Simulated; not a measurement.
# Gd2O2S, r2SCANh: a self-consistent calculation at fixed positions

Program: an electronic-structure code (development build), plane waves with its own PAW datasets. The cell matches entry 4004083 of the Crystallography Open Database, at 1.036 times its volume per atom.

## Input

Lengths are in Å, energies in eV and positions fractional. Keys for the starting density, mixing and convergence are left out.

```yaml
crystal:
  lattice:
    - [3.899211, 0.0, 0.0]
    - [-1.949606, 3.376817, 0.0]
    - [0.0, 0.0, 6.745377]
  atoms:
    - { symbol: Gd, position: [0.33333, 0.66666, 0.2783], spin: -7.0 }
    - { symbol: Gd, position: [0.66666, 0.33333, 0.7217], spin: 7.0 }
    - { symbol: O, position: [0.33333, 0.66666, 0.642] }
    - { symbol: O, position: [0.66666, 0.33333, 0.358] }
    - { symbol: S, position: [0.0, 0.0, 0.0] }
kpoints:
  mp_grid: { grid: [3, 3, 2], shift: [0, 0, 0] }
magnetization:
  spin_polarized: true
scf:
  occupations: { method: fermi_dirac }
hamiltonian:
  pseudopotentials: { kind: paw }
  xc: r2scanh
basis:
  ecutwfc: 500
```

## Result

The hybrid ran on the mesh above. Its free energy and density were then corrected to a 5×5×3 mesh, by adding the change that an r2SCAN run showed between the two meshes.

- Free energy: -20745.2352 eV per cell, -4149.0470 eV per atom (its zero depends on the PAW datasets)
- Valence electrons: 54
- k-points at the start of the run: 6
- Spin: collinear
- Total spin moment of the cell: about 0.0 μB

Electrons near each atom are the smooth valence density's integral over a sphere (radii in Å: Gd 1.40, O 0.95, S 1.32). The spheres may overlap, only waves up to 11 Å⁻¹ are summed, and the values aren't ionic charges. The spin moments are the program's own, from other spheres that don't overlap.

| Atom | Electrons | Spin moment, μB |
|---|---|---|
| Gd 1 | 15.66 | -6.89 |
| Gd 2 | 15.66 | 6.89 |
| O 3 | 5.74 | -0.02 |
| O 4 | 5.74 | 0.02 |
| S 5 | 5.47 | 0.00 |

Long-wave Fourier components of the smooth valence density, as its integral over the cell times exp(-iG·r), in electrons:

| h k l | d, Å | Re | Im |
|---|---|---|---|
| 0 0 1 | 6.745 | -7.51 | 0.00 |
| 0 1 0 | 3.377 | -13.1 | 0.00 |
| 1 0 0 | 3.377 | -13.1 | 0.00 |
| 1 -1 0 | 3.377 | -13.1 | 0.00 |
| 0 0 2 | 3.373 | -20.2 | 0.00 |
| 0 1 1 | 3.020 | 19.1 | 0.00 |
| 0 1 -1 | 3.020 | -4.02 | 0.00 |
| 1 0 1 | 3.020 | -4.02 | 0.00 |
| 1 0 -1 | 3.020 | 19.1 | 0.00 |
| 1 -1 1 | 3.020 | 19.1 | 0.00 |
| 1 -1 -1 | 3.020 | -4.02 | 0.00 |
| 0 1 2 | 2.386 | 11.5 | 0.00 |
| 0 1 -2 | 2.386 | 8.74 | 0.00 |
| 1 0 2 | 2.386 | 8.74 | 0.00 |

This state isn't known to be the ground state.
